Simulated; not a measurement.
# Tl3Tb, PBE: a self-consistent calculation at fixed positions

Program: an electronic-structure code (development build), plane waves with its own PAW datasets. The cell is a known structure type with other elements put in, at an estimated volume. It was generated, and needn't be a real material.

## Input

Lengths are in Å, energies in eV and positions fractional. Keys for the starting density, mixing and convergence are left out.

```yaml
crystal:
  lattice:
    - [4.649382, 0.0, 0.0]
    - [0.0, 4.649382, 0.0]
    - [0.0, 0.0, 4.649382]
  atoms:
    - { symbol: Tl, position: [0.0, 0.5, 0.5] }
    - { symbol: Tl, position: [0.5, 0.0, 0.5] }
    - { symbol: Tl, position: [0.5, 0.5, 0.0] }
    - { symbol: Tb, position: [0.0, 0.0, 0.0] }
kpoints:
  mp_grid: { grid: [4, 4, 4], shift: [0.5, 0.5, 0.5] }
magnetization:
  spin_polarized: false
scf:
  occupations: { method: fermi_dirac }
  lower_state_search: "off"
hamiltonian:
  pseudopotentials: { kind: paw }
  xc: pbe
basis:
  ecutwfc: 420
```

## Result

- Free energy: -44272.0609 eV per cell, -11068.0152 eV per atom (its zero depends on the PAW datasets)
- Energy extrapolated to zero smearing: -44271.6441 eV per cell
- Valence electrons: 58
- k-points at the start of the run: 4
- Spin: not polarised

Electrons near each atom are the smooth valence density's integral over a sphere (radii in Å: Tl 1.40, Tb 1.40). The spheres may overlap, only waves up to 11 Å⁻¹ are summed, and the values aren't ionic charges.

| Atom | Electrons |
|---|---|
| Tl 1 | 11.36 |
| Tl 2 | 11.36 |
| Tl 3 | 11.36 |
| Tb 4 | 16.91 |

Long-wave Fourier components of the smooth valence density, as its integral over the cell times exp(-iG·r), in electrons:

| h k l | d, Å | Re | Im |
|---|---|---|---|
| 0 0 1 | 4.649 | 5.28 | 0.00 |
| 0 1 0 | 4.649 | 5.28 | 0.00 |
| 1 0 0 | 4.649 | 5.28 | 0.00 |
| 0 1 1 | 3.288 | 4.79 | 0.00 |
| 0 1 -1 | 3.288 | 4.79 | 0.00 |
| 1 0 1 | 3.288 | 4.79 | 0.00 |
| 1 0 -1 | 3.288 | 4.79 | 0.00 |
| 1 1 0 | 3.288 | 4.79 | 0.00 |
| 1 -1 0 | 3.288 | 4.79 | 0.00 |
| 1 1 1 | 2.684 | 28.7 | 0.00 |
| 1 1 -1 | 2.684 | 28.7 | 0.00 |
| 1 -1 1 | 2.684 | 28.7 | 0.00 |
| 1 -1 -1 | 2.684 | 28.7 | 0.00 |
| 0 0 2 | 2.325 | 24.1 | 0.00 |

This state isn't known to be the ground state.
